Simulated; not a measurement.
# GaMn3N, HSE06: a self-consistent calculation at fixed positions

Program: an electronic-structure code (development build), plane waves with its own PAW datasets. The cell is strained, with displaced atoms. It was generated, and needn't be a real material.

## Input

Lengths are in Å, energies in eV and positions fractional. Keys for the starting density, mixing and convergence are left out.

```yaml
crystal:
  lattice:
    - [3.889762, 0.018484, 0.011487]
    - [0.018484, 3.888311, 0.013146]
    - [0.011487, 0.013146, 3.879607]
  atoms:
    - { symbol: Ga, position: [0.991185, 0.995961, 0.993652] }
    - { symbol: Mn, position: [0.996009, 0.493359, 0.491187], spin: 4.5 }
    - { symbol: Mn, position: [0.47926, 0.987105, 0.508027], spin: 4.5 }
    - { symbol: Mn, position: [0.506595, 0.481276, 0.006268], spin: 4.5 }
    - { symbol: "N", position: [0.491242, 0.494377, 0.505085] }
kpoints:
  mp_grid: { grid: [5, 5, 5], shift: [0, 0, 0] }
magnetization:
  spin_polarized: true
scf:
  occupations: { method: fermi_dirac }
hamiltonian:
  pseudopotentials: { kind: paw }
  xc: hse06
basis:
  ecutwfc: 420
```

## Result

- Free energy: -15862.2550 eV per cell, -3172.4510 eV per atom (its zero depends on the PAW datasets)
- Energy extrapolated to zero smearing: -15862.2232 eV per cell
- Valence electrons: 63
- k-points at the start of the run: 63
- Spin: collinear
- Total spin moment of the cell: about 3.7 μB

Electrons near each atom are the smooth valence density's integral over a sphere (radii in Å: Ga 1.40, Mn 1.40, N 1.02). The spheres may overlap, only waves up to 11 Å⁻¹ are summed, and the values aren't ionic charges. The spin moments are the program's own, from other spheres that don't overlap.

| Atom | Electrons | Spin moment, μB |
|---|---|---|
| Ga 1 | 12.35 | -0.07 |
| Mn 2 | 14.96 | -3.25 |
| Mn 3 | 14.94 | 3.27 |
| Mn 4 | 14.94 | 3.29 |
| N 5 | 5.31 | -0.03 |

Long-wave Fourier components of the smooth valence density, as the integral over the cell of the density times exp(-iG·r), in electrons:

| h k l | d, Å | Re | Im |
|---|---|---|---|
| 1 0 0 | 3.890 | -5.33 | -0.40 |
| 0 1 0 | 3.888 | -5.43 | -0.80 |
| 0 0 1 | 3.880 | -5.45 | 0.01 |
| 1 1 0 | 2.763 | 2.19 | -0.99 |
| 0 1 1 | 2.756 | 1.96 | 0.46 |
| 1 0 1 | 2.755 | 2.01 | 1.69 |
| 1 0 -1 | 2.739 | 1.83 | 2.50 |
| 0 1 -1 | 2.737 | 2.17 | -2.88 |
| 1 -1 0 | 2.737 | 1.88 | -1.55 |
| 1 1 1 | 2.260 | 30.1 | 3.45 |
| 1 1 -1 | 2.241 | 29.8 | 3.23 |
| 1 -1 -1 | 2.237 | 29.9 | -0.98 |
| 1 -1 1 | 2.236 | 29.8 | -0.78 |
| 2 0 0 | 1.945 | 30.4 | 2.61 |

This state isn't known to be the ground state.
